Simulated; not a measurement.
# MgAlF5, PBE: a self-consistent calculation at fixed positions

Program: an electronic-structure code (development build), plane waves with its own PAW datasets. The cell is strained, with displaced atoms. It was generated, and needn't be a real material.

## Input

Lengths are in Å, energies in eV and positions fractional. Keys for the starting density, mixing and convergence are left out.

```yaml
crystal:
  lattice:
    - [-0.001673, -0.075721, 3.564467]
    - [3.630863, -3.195429, 1.845948]
    - [3.572493, 3.124158, -1.849381]
  atoms:
    - { symbol: Mg, position: [0.003775, 0.996996, 0.000911] }
    - { symbol: Al, position: [0.983953, 0.499563, 0.492438] }
    - { symbol: F, position: [0.004262, 0.742095, 0.738113] }
    - { symbol: F, position: [0.011278, 0.260736, 0.255961] }
    - { symbol: F, position: [0.516166, 0.498411, 0.503872] }
    - { symbol: F, position: [0.716109, 0.789019, 0.208876] }
    - { symbol: F, position: [0.285748, 0.213086, 0.79485] }
kpoints:
  mp_grid: { grid: [6, 4, 4], shift: [0.5, 0.0, 0.0] }
magnetization:
  spin_polarized: false
scf:
  occupations: { method: fermi_dirac }
  lower_state_search: "off"
hamiltonian:
  pseudopotentials: { kind: paw }
  xc: pbe
basis:
  ecutwfc: 420
```

## Result

- Free energy: -6513.4247 eV per cell, -930.4892 eV per atom (its zero depends on the PAW datasets)
- Energy extrapolated to zero smearing: -6513.4247 eV per cell
- Valence electrons: 48
- k-points at the start of the run: 48
- Spin: not polarised

Electrons near each atom are the smooth valence density's integral over a sphere (radii in Å: Mg 1.40, Al 1.40, F 0.96). The spheres may overlap, only waves up to 11 Å⁻¹ are summed, and the values aren't ionic charges.

| Atom | Electrons |
|---|---|
| Mg 1 | 9.56 |
| Al 2 | 5.32 |
| F 3 | 6.82 |
| F 4 | 6.83 |
| F 5 | 6.85 |
| F 6 | 6.79 |
| F 7 | 6.78 |

Long-wave Fourier components of the smooth valence density, as its integral over the cell times exp(-iG·r), in electrons:

| h k l | d, Å | Re | Im |
|---|---|---|---|
| 0 1 0 | 4.762 | 2.78 | 0.07 |
| 0 0 1 | 4.671 | 3.22 | 0.02 |
| 0 1 1 | 3.601 | 14.1 | -0.28 |
| 1 0 -1 | 3.195 | 0.58 | -0.66 |
| 1 1 0 | 3.191 | 0.03 | -0.43 |
| 1 1 -1 | 3.151 | 10.1 | -0.43 |
| 0 1 -1 | 3.119 | 14.7 | -0.02 |
| 1 0 0 | 3.039 | 10.7 | -0.07 |
| 1 2 0 | 2.381 | -10.1 | 1.18 |
| 0 2 0 | 2.381 | -6.66 | 0.61 |
| 1 0 -2 | 2.361 | -10.6 | 0.94 |
| 0 0 2 | 2.335 | -6.23 | -0.43 |
| 1 -1 -1 | 2.335 | -9.32 | 0.72 |
| 1 1 1 | 2.310 | -9.72 | 0.92 |

This state isn't known to be the ground state.
